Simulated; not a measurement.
# Rh4Mn4P4, a composed functional: a self-consistent calculation at fixed positions

Program: an electronic-structure code (development build), plane waves with its own PAW datasets. The cell is a known structure type with other elements put in, then strained and with its atoms displaced. It was generated, and needn't be a real material.

## Input

Lengths are in Å, energies in eV and positions fractional. Keys for the starting density, mixing and convergence are left out.

```yaml
crystal:
  lattice:
    - [6.060172, 0.014412, 0.145508]
    - [0.008439, 3.417222, -0.029001]
    - [0.163989, -0.055817, 6.778492]
  atoms:
    - { symbol: Rh, position: [0.141822, 0.248841, 0.439421] }
    - { symbol: Rh, position: [0.371468, 0.719056, 0.941591] }
    - { symbol: Rh, position: [0.626926, 0.245521, 0.048492] }
    - { symbol: Rh, position: [0.861816, 0.737932, 0.556027] }
    - { symbol: Mn, position: [0.037488, 0.202143, 0.830993] }
    - { symbol: Mn, position: [0.474209, 0.723385, 0.332168] }
    - { symbol: Mn, position: [0.547011, 0.249196, 0.671997] }
    - { symbol: Mn, position: [0.966561, 0.726117, 0.185323] }
    - { symbol: P, position: [0.74969, 0.26727, 0.368273] }
    - { symbol: P, position: [0.744228, 0.763337, 0.873436] }
    - { symbol: P, position: [0.249877, 0.26647, 0.132266] }
    - { symbol: P, position: [0.243792, 0.747207, 0.628654] }
kpoints:
  mp_grid: { grid: [3, 5, 3], shift: [0.5, 0.5, 0.0] }
magnetization:
  spin_polarized: false
scf:
  occupations: { method: gaussian, width: 0.0562 }
  lower_state_search: "off"
hamiltonian:
  pseudopotentials: { kind: paw }
  xc: { exchange: { b88: 0.34, rpw86: 0.66 }, correlation: vwn5 }
basis:
  ecutwfc: 420
```

## Result

- Free energy: -44847.9290 eV per cell, -3737.3274 eV per atom (its zero depends on the PAW datasets)
- Energy extrapolated to zero smearing: -44847.9109 eV per cell
- Valence electrons: 148
- k-points at the start of the run: 23
- Spin: not polarised

Electrons near each atom are the smooth valence density's integral over a sphere (radii in Å: Rh 1.40, Mn 1.40, P 1.39). The spheres may overlap, only waves up to 11 Å⁻¹ are summed, and the values aren't ionic charges.

| Atom | Electrons |
|---|---|
| Rh 1 | 17.22 |
| Rh 2 | 17.25 |
| Rh 3 | 17.31 |
| Rh 4 | 17.20 |
| Mn 5 | 14.85 |
| Mn 6 | 14.91 |
| Mn 7 | 14.91 |
| Mn 8 | 14.91 |
| P 9 | 5.75 |
| P 10 | 5.98 |
| P 11 | 5.92 |
| P 12 | 5.67 |

Long-wave Fourier components of the smooth valence density, as its integral over the cell times exp(-iG·r), in electrons:

| h k l | d, Å | Re | Im |
|---|---|---|---|
| 0 0 1 | 6.772 | -0.80 | -0.11 |
| 1 0 0 | 6.055 | -1.63 | 1.10 |
| 1 0 1 | 4.626 | -13.0 | -1.94 |
| 1 0 -1 | 4.409 | -10.5 | 0.30 |
| 0 1 0 | 3.417 | -3.31 | -0.01 |
| 0 0 2 | 3.386 | 9.84 | 3.40 |
| 0 1 -1 | 3.071 | -15.5 | -6.54 |
| 0 1 1 | 3.030 | 17.4 | 3.61 |
| 2 0 0 | 3.027 | 25.6 | -3.26 |
| 1 0 2 | 3.018 | 18.1 | -0.25 |
| 1 1 0 | 2.983 | 2.93 | 1.09 |
| 1 -1 0 | 2.969 | 4.91 | -0.17 |
| 1 0 -2 | 2.896 | -23.9 | -0.27 |
| 2 0 1 | 2.815 | 4.09 | -1.30 |

This state isn't known to be the ground state.
